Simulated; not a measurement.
# Au2Ag2Te4, PBE: a self-consistent calculation at fixed positions

Program: an electronic-structure code (development build), plane waves with its own PAW datasets. The cell is strained, with displaced atoms. It was generated, and needn't be a real material.

## Input

Lengths are in Å, energies in eV and positions fractional. Keys for the starting density, mixing and convergence are left out.

```yaml
crystal:
  lattice:
    - [5.231262, -0.113647, 0.127999]
    - [-0.098011, 4.363009, -0.076782]
    - [0.191078, -0.129335, 7.312552]
  atoms:
    - { symbol: Au, position: [0.001867, 0.950671, 0.995498] }
    - { symbol: Au, position: [0.98039, 0.976787, 0.493831] }
    - { symbol: Ag, position: [0.49248, 0.466644, 0.995222] }
    - { symbol: Ag, position: [0.499103, 0.465581, 0.471046] }
    - { symbol: Te, position: [0.604932, 0.934012, 0.239015] }
    - { symbol: Te, position: [0.363041, 0.010867, 0.761585] }
    - { symbol: Te, position: [0.137008, 0.574767, 0.27037] }
    - { symbol: Te, position: [0.902497, 0.511895, 0.7528] }
kpoints:
  mp_grid: { grid: [4, 4, 3], shift: [0.5, 0.0, 0.5] }
magnetization:
  spin_polarized: false
scf:
  occupations: { method: fermi_dirac }
  lower_state_search: "off"
hamiltonian:
  pseudopotentials: { kind: paw }
  xc: pbe
basis:
  ecutwfc: 420
```

## Result

- Free energy: -69395.3663 eV per cell, -8674.4208 eV per atom (its zero depends on the PAW datasets)
- Energy extrapolated to zero smearing: -69395.3009 eV per cell
- Valence electrons: 140
- k-points at the start of the run: 24
- Spin: not polarised

Electrons near each atom are the smooth valence density's integral over a sphere (radii in Å: Au 1.40, Ag 1.40, Te 1.40). The spheres may overlap, only waves up to 11 Å⁻¹ are summed, and the values aren't ionic charges.

| Atom | Electrons |
|---|---|
| Au 1 | 18.09 |
| Au 2 | 18.01 |
| Ag 3 | 18.23 |
| Ag 4 | 18.19 |
| Te 5 | 14.26 |
| Te 6 | 14.23 |
| Te 7 | 14.35 |
| Te 8 | 14.17 |

Long-wave Fourier components of the smooth valence density, as its integral over the cell times exp(-iG·r), in electrons:

| h k l | d, Å | Re | Im |
|---|---|---|---|
| 0 0 1 | 7.303 | 0.73 | -2.71 |
| 1 0 0 | 5.223 | -0.50 | -3.39 |
| 0 1 0 | 4.358 | -0.93 | 10.6 |
| 1 0 1 | 4.351 | -1.62 | 4.41 |
| 1 0 -1 | 4.152 | -2.64 | -7.23 |
| 0 1 -1 | 3.799 | -7.05 | 0.23 |
| 0 1 1 | 3.688 | 10.5 | 3.43 |
| 0 0 2 | 3.651 | 11.7 | 11.0 |
| 1 -1 0 | 3.419 | 23.5 | -11.3 |
| 1 1 0 | 3.278 | 22.3 | 13.3 |
| 1 -1 1 | 3.169 | 25.9 | -5.46 |
| 1 0 2 | 3.064 | 2.26 | 1.76 |
| 1 -1 -1 | 3.029 | -25.1 | -1.65 |
| 1 1 1 | 2.997 | 22.2 | -6.10 |

This state isn't known to be the ground state.
